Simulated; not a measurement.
# B2Se2, HSE06: a self-consistent calculation at fixed positions

Program: an electronic-structure code (development build), plane waves with its own PAW datasets. The cell is a known structure type with other elements put in, at an estimated volume. It was generated, and needn't be a real material.

## Input

Lengths are in Å, energies in eV and positions fractional. Keys for the starting density, mixing and convergence are left out.

```yaml
crystal:
  lattice:
    - [1.678096, 2.906542, 0.0]
    - [-1.678096, 2.906542, 0.0]
    - [0.0, 0.0, 8.718173]
  atoms:
    - { symbol: B, position: [0.0, 0.0, 0.5] }
    - { symbol: B, position: [0.3333, 0.3334, 0.0] }
    - { symbol: Se, position: [0.0, 0.0, 0.0] }
    - { symbol: Se, position: [0.3333, 0.3334, 0.5] }
kpoints:
  mp_grid: { grid: [4, 4, 1], shift: [0, 0, 0] }
magnetization:
  spin_polarized: false
scf:
  occupations: { method: fermi_dirac }
hamiltonian:
  pseudopotentials: { kind: paw }
  xc: hse06
basis:
  ecutwfc: 420
```

## Result

The hybrid ran on the mesh above. Its free energy and density were then corrected to a 6×6×2 mesh, by adding the change that a PBE run showed between the two meshes.

- Free energy: -11248.9089 eV per cell, -2812.2272 eV per atom (its zero depends on the PAW datasets)
- Valence electrons: 38
- k-points at the start of the run: 7
- Spin: not polarised

Electrons near each atom are the smooth valence density's integral over a sphere (radii in Å: B 1.15, Se 1.40). The spheres may overlap, only waves up to 11 Å⁻¹ are summed, and the values aren't ionic charges.

| Atom | Electrons |
|---|---|
| B 1 | 3.10 |
| B 2 | 3.10 |
| Se 3 | 15.52 |
| Se 4 | 15.52 |

Long-wave Fourier components of the smooth valence density, as its integral over the cell times exp(-iG·r), in electrons:

| h k l | d, Å | Re | Im |
|---|---|---|---|
| 0 0 2 | 4.359 | 29.7 | 0.00 |
| 0 1 0 | 2.906 | 6.04 | -10.5 |
| 1 1 0 | 2.906 | 6.04 | 10.5 |
| 1 0 0 | 2.906 | 6.04 | -10.5 |
| 0 1 1 | 2.757 | 13.6 | 7.83 |
| 0 1 -1 | 2.757 | 13.6 | 7.83 |
| 1 1 1 | 2.757 | 13.6 | -7.83 |
| 1 1 -1 | 2.757 | 13.6 | -7.83 |
| 1 0 1 | 2.757 | 13.6 | 7.83 |
| 1 0 -1 | 2.757 | 13.6 | 7.83 |
| 0 1 2 | 2.418 | 5.11 | -8.86 |
| 0 1 -2 | 2.418 | 5.11 | -8.86 |
| 1 1 2 | 2.418 | 5.12 | 8.85 |
| 1 1 -2 | 2.418 | 5.12 | 8.85 |

This state isn't known to be the ground state.
